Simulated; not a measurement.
# Bi4S3, PBE: a self-consistent calculation at fixed positions

Program: an electronic-structure code (development build), plane waves with its own PAW datasets. The cell is strained, with displaced atoms. It was generated, and needn't be a real material.

## Input

Lengths are in Å, energies in eV and positions fractional. Keys for the starting density, mixing and convergence are left out.

```yaml
crystal:
  lattice:
    - [2.162716, 3.632912, -0.023801]
    - [-1.938868, 3.503673, -0.085442]
    - [0.119417, -2.577399, 12.901655]
  atoms:
    - { symbol: Bi, position: [0.176472, 0.061067, 0.464559] }
    - { symbol: Bi, position: [0.792087, 0.872625, 0.535224] }
    - { symbol: Bi, position: [0.322806, 0.292145, 0.879046] }
    - { symbol: Bi, position: [0.803812, 0.630902, 0.125927] }
    - { symbol: S, position: [0.977259, 0.059288, 0.021941] }
    - { symbol: S, position: [0.412403, 0.401459, 0.291013] }
    - { symbol: S, position: [0.553996, 0.624046, 0.714729] }
kpoints:
  mp_grid: { grid: [5, 5, 2], shift: [0.5, 0.0, 0.0] }
magnetization:
  spin_polarized: false
scf:
  occupations: { method: fermi_dirac }
  lower_state_search: "off"
hamiltonian:
  pseudopotentials: { kind: paw }
  xc: pbe
basis:
  ecutwfc: 420
```

## Result

- Free energy: -52286.2538 eV per cell, -7469.4648 eV per atom (its zero depends on the PAW datasets)
- Energy extrapolated to zero smearing: -52286.1952 eV per cell
- Valence electrons: 78
- k-points at the start of the run: 26
- Spin: not polarised

Electrons near each atom are the smooth valence density's integral over a sphere (radii in Å: Bi 1.40, S 1.32). The spheres may overlap, only waves up to 11 Å⁻¹ are summed, and the values aren't ionic charges.

| Atom | Electrons |
|---|---|
| Bi 1 | 13.31 |
| Bi 2 | 13.33 |
| Bi 3 | 12.58 |
| Bi 4 | 12.85 |
| S 5 | 5.50 |
| S 6 | 5.08 |
| S 7 | 5.03 |

Long-wave Fourier components of the smooth valence density, as its integral over the cell times exp(-iG·r), in electrons:

| h k l | d, Å | Re | Im |
|---|---|---|---|
| 0 0 1 | 12.856 | -4.62 | -1.09 |
| 0 0 2 | 6.428 | 19.1 | -1.02 |
| 0 0 3 | 4.285 | -22.0 | -1.23 |
| 1 0 0 | 3.639 | 2.88 | 0.95 |
| 1 0 -1 | 3.580 | -7.90 | 6.25 |
| 1 1 -1 | 3.557 | 0.37 | 2.36 |
| 1 1 0 | 3.482 | -13.1 | 0.43 |
| 0 1 0 | 3.429 | 4.32 | 0.30 |
| 1 0 1 | 3.428 | 2.65 | -5.70 |
| 0 1 -1 | 3.427 | -20.3 | -7.92 |
| 1 1 -2 | 3.377 | 1.92 | -4.33 |
| 1 0 -2 | 3.285 | -11.0 | 7.78 |
| 0 0 4 | 3.214 | -0.09 | -0.74 |
| 0 1 1 | 3.211 | -11.1 | -3.46 |

This state isn't known to be the ground state.
